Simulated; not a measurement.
# Ga4Sr4Sn4, PBE: a self-consistent calculation at fixed positions

Program: an electronic-structure code (development build), plane waves with its own PAW datasets. The cell is strained, with displaced atoms. It was generated, and needn't be a real material.

## Input

Lengths are in Å, energies in eV and positions fractional. Keys for the starting density, mixing and convergence are left out.

```yaml
crystal:
  lattice:
    - [4.467671, 0.041524, 0.039387]
    - [-2.197875, 3.985391, 0.023173]
    - [0.161495, 0.202952, 18.913532]
  atoms:
    - { symbol: Ga, position: [0.308126, 0.622856, 0.160883] }
    - { symbol: Ga, position: [0.723121, 0.299975, 0.664725] }
    - { symbol: Ga, position: [0.311987, 0.667256, 0.360519] }
    - { symbol: Ga, position: [0.662709, 0.250886, 0.843927] }
    - { symbol: Sr, position: [0.021997, 0.990796, 0.999574] }
    - { symbol: Sr, position: [0.082587, 0.08899, 0.499729] }
    - { symbol: Sn, position: [0.37247, 0.780502, 0.615195] }
    - { symbol: Sn, position: [0.605888, 0.276477, 0.112275] }
    - { symbol: Sn, position: [0.329793, 0.710899, 0.886142] }
    - { symbol: Sn, position: [0.662513, 0.280279, 0.399824] }
    - { symbol: Sr, position: [0.008106, 0.99734, 0.244976] }
    - { symbol: Sr, position: [0.885574, 0.885463, 0.746101] }
kpoints:
  mp_grid: { grid: [5, 5, 1], shift: [0.5, 0.5, 0.5] }
magnetization:
  spin_polarized: false
scf:
  occupations: { method: fermi_dirac }
  lower_state_search: "off"
hamiltonian:
  pseudopotentials: { kind: paw }
  xc: pbe
basis:
  ecutwfc: 420
```

## Result

- Free energy: -53408.8184 eV per cell, -4450.7349 eV per atom (its zero depends on the PAW datasets)
- Energy extrapolated to zero smearing: -53408.7472 eV per cell
- Valence electrons: 148
- k-points at the start of the run: 13
- Spin: not polarised

Electrons near each atom are the smooth valence density's integral over a sphere (radii in Å: Ga 1.40, Sr 1.40, Sn 1.40). The spheres may overlap, only waves up to 11 Å⁻¹ are summed, and the values aren't ionic charges.

| Atom | Electrons |
|---|---|
| Ga 1 | 12.01 |
| Ga 2 | 12.14 |
| Ga 3 | 11.97 |
| Ga 4 | 12.11 |
| Sr 5 | 8.03 |
| Sr 6 | 8.09 |
| Sn 7 | 12.41 |
| Sn 8 | 12.34 |
| Sn 9 | 12.43 |
| Sn 10 | 12.42 |
| Sr 11 | 8.07 |
| Sr 12 | 8.16 |

Long-wave Fourier components of the smooth valence density, as its integral over the cell times exp(-iG·r), in electrons:

| h k l | d, Å | Re | Im |
|---|---|---|---|
| 0 0 1 | 18.908 | -1.31 | 2.11 |
| 0 0 2 | 9.454 | -8.80 | 0.17 |
| 0 0 3 | 6.303 | -3.67 | -5.98 |
| 0 0 4 | 4.727 | -43.7 | 11.2 |
| 0 1 0 | 4.005 | 1.88 | -2.91 |
| 0 1 1 | 3.935 | 0.02 | 9.02 |
| 1 0 0 | 3.931 | -17.9 | -1.62 |
| 0 1 -1 | 3.901 | -2.26 | -6.60 |
| 1 -1 0 | 3.872 | -32.2 | 2.82 |
| 1 0 1 | 3.869 | -17.3 | -1.53 |
| 1 0 -1 | 3.830 | 15.5 | 0.16 |
| 1 -1 1 | 3.796 | 9.51 | -11.8 |
| 1 -1 -1 | 3.789 | -0.42 | 7.16 |
| 0 0 5 | 3.782 | 4.84 | -4.72 |

This state isn't known to be the ground state.
